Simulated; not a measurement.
# Sr2CuO2, HSE06: a self-consistent calculation at fixed positions

Program: an electronic-structure code (development build), plane waves with its own PAW datasets. The cell is a known structure type with other elements put in, at an estimated volume. It was generated, and needn't be a real material.

## Input

Lengths are in Å, energies in eV and positions fractional. Keys for the starting density, mixing and convergence are left out.

```yaml
crystal:
  lattice:
    - [0.0, 3.49638164, 0.0]
    - [4.47193329, 0.0, 0.0]
    - [2.23596715, 1.74819132, -5.7357317]
  atoms:
    - { symbol: Sr, position: [0.2869, 0.7869, 0.4262] }
    - { symbol: Sr, position: [0.7131, 0.2131, 0.5738] }
    - { symbol: Cu, position: [0.0, 0.5, 0.0], spin: 1.0 }
    - { symbol: O, position: [0.3578, 0.3578, 0.2844] }
    - { symbol: O, position: [0.6422, 0.6422, 0.7156] }
kpoints:
  mp_grid: { grid: [3, 3, 2], shift: [0, 0, 0] }
magnetization:
  spin_polarized: true
scf:
  occupations: { method: methfessel_paxton, width: 0.0217 }
hamiltonian:
  pseudopotentials: { kind: paw }
  xc: hse06
basis:
  ecutwfc: 420
```

## Result

The hybrid ran on the mesh above. Its free energy and density were then corrected to a 5×4×3 mesh, by adding the change that a PBE run showed between the two meshes.

- Free energy: -14851.9284 eV per cell, -2970.3857 eV per atom (its zero depends on the PAW datasets)
- Valence electrons: 51
- k-points at the start of the run: 10
- Spin: collinear, with every site's spin moment under 0.01 μB

Electrons near each atom are the smooth valence density's integral over a sphere (radii in Å: Sr 1.40, Cu 1.40, O 0.95). The spheres may overlap, only waves up to 11 Å⁻¹ are summed, and the values aren't ionic charges.

| Atom | Electrons |
|---|---|
| Sr 1 | 8.36 |
| Sr 2 | 8.36 |
| Cu 3 | 18.04 |
| O 4 | 5.67 |
| O 5 | 5.67 |

Long-wave Fourier components of the smooth valence density, as its integral over the cell times exp(-iG·r), in electrons:

| h k l | d, Å | Re | Im |
|---|---|---|---|
| 0 0 1 | 5.736 | 1.39 | 0.00 |
| 0 1 0 | 4.167 | -20.1 | 0.00 |
| 0 1 1 | 4.167 | -20.1 | 0.00 |
| 1 0 0 | 3.345 | 6.78 | 0.00 |
| 1 0 1 | 3.345 | 6.78 | 0.00 |
| 0 1 2 | 2.906 | -11.9 | 0.00 |
| 0 1 -1 | 2.906 | -12.0 | 0.00 |
| 0 0 2 | 2.868 | 11.7 | 0.00 |
| 1 1 1 | 2.754 | -13.8 | 0.00 |
| 1 -1 0 | 2.754 | -13.8 | 0.00 |
| 1 0 2 | 2.580 | 26.0 | 0.00 |
| 1 0 -1 | 2.580 | 26.0 | 0.00 |
| 1 1 0 | 2.483 | -8.63 | 0.00 |
| 1 -1 1 | 2.483 | -8.63 | 0.00 |

This state isn't known to be the ground state.
